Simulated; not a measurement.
# ScO8AuSe2, r2SCAN: a self-consistent calculation at fixed positions

Program: an electronic-structure code (development build), plane waves with its own PAW datasets. The cell is a known structure type with other elements put in, at an estimated volume. It was generated, and needn't be a real material.

## Input

Lengths are in Å, energies in eV and positions fractional. Keys for the starting density, mixing and convergence are left out.

```yaml
crystal:
  lattice:
    - [0.0, 4.917957, 0.0]
    - [5.074904, -2.458978, 0.0]
    - [3.098453, 0.0, -6.228135]
  atoms:
    - { symbol: Sc, position: [0.5, 0.0, 0.5] }
    - { symbol: O, position: [0.6757, 0.3514, 0.074] }
    - { symbol: O, position: [0.3243, 0.6486, 0.926] }
    - { symbol: Au, position: [0.0, 0.0, 0.0] }
    - { symbol: O, position: [0.3695, 0.2332, 0.7903] }
    - { symbol: O, position: [0.1363, 0.7668, 0.2097] }
    - { symbol: O, position: [0.6305, 0.7668, 0.2097] }
    - { symbol: O, position: [0.8637, 0.2332, 0.7903] }
    - { symbol: Se, position: [0.6995, 0.399, 0.8421] }
    - { symbol: Se, position: [0.3005, 0.601, 0.1579] }
    - { symbol: O, position: [0.8538, 0.7076, 0.67] }
    - { symbol: O, position: [0.1462, 0.2924, 0.33] }
kpoints:
  mp_grid: { grid: [4, 4, 3], shift: [0.0, 0.0, 0.0] }
magnetization:
  spin_polarized: false
scf:
  occupations: { method: tetrahedron }
  lower_state_search: "off"
hamiltonian:
  pseudopotentials: { kind: paw }
  xc: r2scan
basis:
  ecutwfc: 500
```

## Result

- Free energy: -30791.5013 eV per cell, -2565.9584 eV per atom (its zero depends on the PAW datasets)
- Valence electrons: 110
- k-points at the start of the run: 17
- Spin: not polarised

Electrons near each atom are the smooth valence density's integral over a sphere (radii in Å: Sc 1.40, O 0.95, Au 1.40, Se 1.40). The spheres may overlap, only waves up to 11 Å⁻¹ are summed, and the values aren't ionic charges.

| Atom | Electrons |
|---|---|
| Sc 1 | 9.09 |
| O 2 | 6.01 |
| O 3 | 6.01 |
| Au 4 | 18.97 |
| O 5 | 6.02 |
| O 6 | 6.02 |
| O 7 | 6.02 |
| O 8 | 6.02 |
| Se 9 | 20.01 |
| Se 10 | 20.01 |
| O 11 | 6.06 |
| O 12 | 6.06 |

Long-wave Fourier components of the smooth valence density, as its integral over the cell times exp(-iG·r), in electrons:

| h k l | d, Å | Re | Im |
|---|---|---|---|
| 0 0 1 | 6.228 | 33.2 | 0.00 |
| 0 1 1 | 4.837 | 12.6 | 0.00 |
| 0 1 0 | 4.544 | -4.62 | 0.00 |
| 1 -1 0 | 4.325 | 0.38 | 0.00 |
| 1 0 0 | 4.325 | 0.38 | 0.00 |
| 1 0 1 | 3.969 | -12.3 | 0.00 |
| 1 -1 -1 | 3.969 | -12.3 | 0.00 |
| 0 1 2 | 3.360 | 45.7 | 0.00 |
| 1 0 -1 | 3.245 | 29.2 | 0.00 |
| 1 -1 1 | 3.245 | 29.2 | 0.00 |
| 0 0 2 | 3.114 | -5.49 | 0.00 |
| 0 1 -1 | 3.076 | -23.9 | 0.00 |
| 1 -1 -2 | 2.827 | -3.15 | 0.00 |
| 1 0 2 | 2.827 | -3.15 | 0.00 |

This state isn't known to be the ground state.
